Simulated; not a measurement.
# Y3Ag3Mg3, r2SCAN: a self-consistent calculation at fixed positions

Program: an electronic-structure code (development build), plane waves with its own PAW datasets. The cell is a slab in vacuum. It was generated, and needn't be a real material.

## Input

Lengths are in Å, energies in eV and positions fractional. Keys for the starting density, mixing and convergence are left out.

```yaml
crystal:
  lattice:
    - [7.84333, 0.0, 0.0]
    - [3.870341, 10.81686, 0.0]
    - [0.0, 0.0, 10.608831]
  atoms:
    - { symbol: "Y", position: [0.620941, 0.353024, 0.020009] }
    - { symbol: "Y", position: [0.471543, 0.881583, 0.097563] }
    - { symbol: "Y", position: [0.085155, 0.435141, 0.139682] }
    - { symbol: Ag, position: [0.429925, 0.170056, 0.125385] }
    - { symbol: Ag, position: [0.713412, 0.618038, 0.051249] }
    - { symbol: Ag, position: [0.035137, 0.901039, 0.092914] }
    - { symbol: Mg, position: [0.306781, 0.64526, 0.082865] }
    - { symbol: Mg, position: [0.883509, 0.729036, 0.202688] }
    - { symbol: Mg, position: [0.035498, 0.126215, 0.079437] }
kpoints:
  mp_grid: { grid: [3, 2, 1], shift: [0.5, 0.0, 0.0] }
magnetization:
  spin_polarized: false
scf:
  occupations: { method: fermi_dirac, width: 0.0166 }
  lower_state_search: "off"
hamiltonian:
  pseudopotentials: { kind: paw }
  xc: r2scan
basis:
  ecutwfc: 500
```

## Result

- Free energy: -40160.2494 eV per cell, -4462.2499 eV per atom (its zero depends on the PAW datasets)
- Energy extrapolated to zero smearing: -40160.2400 eV per cell
- Valence electrons: 120
- k-points at the start of the run: 4
- Spin: not polarised

Electrons near each atom are the smooth valence density's integral over a sphere (radii in Å: Y 1.40, Ag 1.40, Mg 1.40). The spheres may overlap, only waves up to 11 Å⁻¹ are summed, and the values aren't ionic charges.

| Atom | Electrons |
|---|---|
| Y 1 | 8.60 |
| Y 2 | 8.63 |
| Y 3 | 8.61 |
| Ag 4 | 17.96 |
| Ag 5 | 18.04 |
| Ag 6 | 17.99 |
| Mg 7 | 8.74 |
| Mg 8 | 8.83 |
| Mg 9 | 8.78 |

Long-wave Fourier components of the smooth valence density, as the integral over the cell of the density times exp(-iG·r), in electrons:

| h k l | d, Å | Re | Im |
|---|---|---|---|
| 0 1 0 | 10.817 | 1.84 | 12.3 |
| 0 0 1 | 10.609 | 90.1 | -62.5 |
| 0 1 1 | 7.574 | 7.97 | 2.08 |
| 0 1 -1 | 7.574 | -6.96 | 13.3 |
| 1 0 0 | 7.385 | 2.10 | 1.40 |
| 1 1 0 | 7.362 | -5.68 | -1.85 |
| 1 0 1 | 6.061 | -6.83 | -3.60 |
| 1 0 -1 | 6.061 | 2.72 | 7.84 |
| 1 1 1 | 6.049 | 9.97 | 4.45 |
| 1 1 -1 | 6.049 | -2.90 | -19.7 |
| 0 2 0 | 5.408 | -8.68 | -12.8 |
| 1 -1 0 | 5.321 | 19.0 | -30.6 |
| 0 0 2 | 5.304 | 31.0 | -79.5 |
| 1 2 0 | 5.296 | 17.5 | 12.4 |

This state isn't known to be the ground state.
